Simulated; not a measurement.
# Ca6Ge2O2, r2SCAN: a self-consistent calculation at fixed positions

Program: an electronic-structure code (development build), plane waves with its own PAW datasets. The cell is a known structure type with other elements put in, then strained and with its atoms displaced. It was generated, and needn't be a real material.

## Input

Lengths are in Å, energies in eV and positions fractional. Keys for the starting density, mixing and convergence are left out.

```yaml
crystal:
  lattice:
    - [0.065897, 6.846455, 0.005127]
    - [6.768726, 0.065897, 0.129281]
    - [3.325895, 3.452551, -4.848306]
  atoms:
    - { symbol: Ca, position: [0.239771, 0.228177, 0.526532] }
    - { symbol: Ca, position: [0.729936, 0.748821, 0.528437] }
    - { symbol: Ca, position: [0.272629, 0.270318, 0.958101] }
    - { symbol: Ca, position: [0.22575, 0.735616, 0.035566] }
    - { symbol: Ca, position: [0.747882, 0.725896, 0.039987] }
    - { symbol: Ca, position: [0.764679, 0.294124, 0.965017] }
    - { symbol: Ge, position: [0.245687, 0.735564, 0.532793] }
    - { symbol: Ge, position: [0.754252, 0.24125, 0.493577] }
    - { symbol: O, position: [0.021185, 0.035186, 0.992565] }
    - { symbol: O, position: [0.515196, 0.481594, 0.011776] }
kpoints:
  mp_grid: { grid: [3, 3, 4], shift: [0.5, 0.0, 0.0] }
magnetization:
  spin_polarized: false
scf:
  occupations: { method: fermi_dirac, width: 0.0328 }
  lower_state_search: "off"
hamiltonian:
  pseudopotentials: { kind: paw }
  xc: r2scan
basis:
  ecutwfc: 500
```

## Result

- Free energy: -20684.1434 eV per cell, -2068.4143 eV per atom (its zero depends on the PAW datasets)
- Energy extrapolated to zero smearing: -20684.1434 eV per cell
- Valence electrons: 100
- k-points at the start of the run: 19
- Spin: not polarised

Electrons near each atom are the smooth valence density's integral over a sphere (radii in Å: Ca 1.40, Ge 1.40, O 0.95). The spheres may overlap, only waves up to 11 Å⁻¹ are summed, and the values aren't ionic charges.

| Atom | Electrons |
|---|---|
| Ca 1 | 8.46 |
| Ca 2 | 8.43 |
| Ca 3 | 8.53 |
| Ca 4 | 8.42 |
| Ca 5 | 8.42 |
| Ca 6 | 8.60 |
| Ge 7 | 12.82 |
| Ge 8 | 12.80 |
| O 9 | 5.69 |
| O 10 | 5.70 |

Long-wave Fourier components of the smooth valence density, as the integral over the cell of the density times exp(-iG·r), in electrons:

| h k l | d, Å | Re | Im |
|---|---|---|---|
| 0 1 0 | 5.672 | -4.72 | -1.71 |
| 1 0 0 | 5.619 | 0.89 | -0.13 |
| 1 0 1 | 5.614 | 4.18 | 0.05 |
| 0 1 1 | 5.476 | -1.36 | -1.17 |
| 0 0 1 | 4.913 | 1.47 | 4.59 |
| 1 1 1 | 4.859 | 1.58 | -2.10 |
| 1 -1 0 | 4.766 | 1.74 | -1.59 |
| 1 1 0 | 3.503 | 18.2 | -2.35 |
| 1 -1 1 | 3.466 | 18.0 | -4.40 |
| 2 0 1 | 3.423 | 18.1 | -3.14 |
| 1 1 2 | 3.408 | 18.3 | -1.97 |
| 0 2 1 | 3.382 | 18.0 | 1.74 |
| 1 -1 -1 | 3.377 | 18.3 | -5.15 |
| 0 1 -1 | 2.992 | -6.70 | -1.50 |

This state isn't known to be the ground state.
